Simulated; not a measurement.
# Pt10Ce2, PBE: a self-consistent calculation at fixed positions

Program: an electronic-structure code (development build), plane waves with its own PAW datasets. The cell matches entry 1523961 of the Crystallography Open Database, at 0.972 times its volume per atom.

## Input

Lengths are in Å, energies in eV and positions fractional. Keys for the starting density, mixing and convergence are left out.

```yaml
crystal:
  lattice:
    - [5.31345125, 0.0, 4.33692507]
    - [-2.65672562, 4.60158744, 0.0]
    - [5.31345125, 0.0, -4.33692507]
  atoms:
    - { symbol: Pt, position: [0.0, 0.0, 0.5], spin: 0.0 }
    - { symbol: Pt, position: [0.5, 0.0, 0.0], spin: 0.0 }
    - { symbol: Pt, position: [0.0, 0.5, 0.5], spin: 0.0 }
    - { symbol: Pt, position: [0.5, 0.5, 0.0], spin: 0.0 }
    - { symbol: Pt, position: [0.25, 0.5, 0.75], spin: 0.0 }
    - { symbol: Pt, position: [0.75, 0.5, 0.25], spin: 0.0 }
    - { symbol: Ce, position: [0.0, 0.0, 0.0], spin: 1.0 }
    - { symbol: Ce, position: [0.5, 0.0, 0.5], spin: 1.0 }
    - { symbol: Pt, position: [0.16665, 0.6667, 0.16665], spin: 0.0 }
    - { symbol: Pt, position: [0.66665, 0.6667, 0.66665], spin: 0.0 }
    - { symbol: Pt, position: [0.3333, 0.3333, 0.3333], spin: 0.0 }
    - { symbol: Pt, position: [0.8333, 0.3333, 0.8333], spin: 0.0 }
kpoints:
  mp_grid: { grid: [3, 4, 3], shift: [0.5, 0.0, 0.5] }
magnetization:
  spin_polarized: true
scf:
  occupations: { method: gaussian, width: 0.0165 }
hamiltonian:
  pseudopotentials: { kind: paw }
  xc: pbe
basis:
  ecutwfc: 420
```

## Result

- Free energy: -138389.4187 eV per cell, -11532.4516 eV per atom (its zero depends on the PAW datasets)
- Energy extrapolated to zero smearing: -138389.4178 eV per cell
- Valence electrons: 204
- k-points at the start of the run: 14
- Spin: collinear

Electrons near each atom are the smooth valence density's integral over a sphere (radii in Å: Pt 1.40, Ce 1.40). The spheres may overlap, only waves up to 11 Å⁻¹ are summed, and the values aren't ionic charges. The spin moments are the program's own, from other spheres that don't overlap.

| Atom | Electrons | Spin moment, μB |
|---|---|---|
| Pt 1 | 17.24 | 0.06 |
| Pt 2 | 17.24 | 0.06 |
| Pt 3 | 17.24 | 0.04 |
| Pt 4 | 17.24 | 0.04 |
| Pt 5 | 17.24 | 0.04 |
| Pt 6 | 17.24 | 0.04 |
| Ce 7 | 9.28 | 0.45 |
| Ce 8 | 9.28 | 0.45 |
| Pt 9 | 17.21 | 0.03 |
| Pt 10 | 17.21 | 0.03 |
| Pt 11 | 17.21 | 0.03 |
| Pt 12 | 17.21 | 0.03 |

Long-wave Fourier components of the smooth valence density, as its integral over the cell times exp(-iG·r), in electrons:

| h k l | d, Å | Re | Im |
|---|---|---|---|
| 0 1 0 | 4.602 | -42.1 | 0.00 |
| 1 0 1 | 4.602 | -42.1 | -0.01 |
| 1 -1 1 | 4.602 | -42.1 | -0.01 |
| 1 0 -1 | 4.337 | -13.2 | 0.00 |
| 1 1 -1 | 3.156 | 9.83 | 0.00 |
| 1 -1 -1 | 3.156 | 9.83 | 0.00 |
| 0 0 2 | 3.156 | 9.83 | -0.01 |
| 2 0 0 | 3.156 | 9.83 | -0.01 |
| 0 1 -2 | 3.156 | 9.80 | 0.01 |
| 2 -1 0 | 3.156 | 9.80 | -0.01 |
| 1 1 1 | 2.657 | 25.8 | 0.01 |
| 1 -2 1 | 2.657 | 25.8 | 0.01 |
| 2 -1 2 | 2.657 | 25.8 | 0.02 |
| 0 2 0 | 2.301 | 36.5 | 0.00 |

This state isn't known to be the ground state. An open f shell has many self-consistent states, and a run often ends in a higher one.
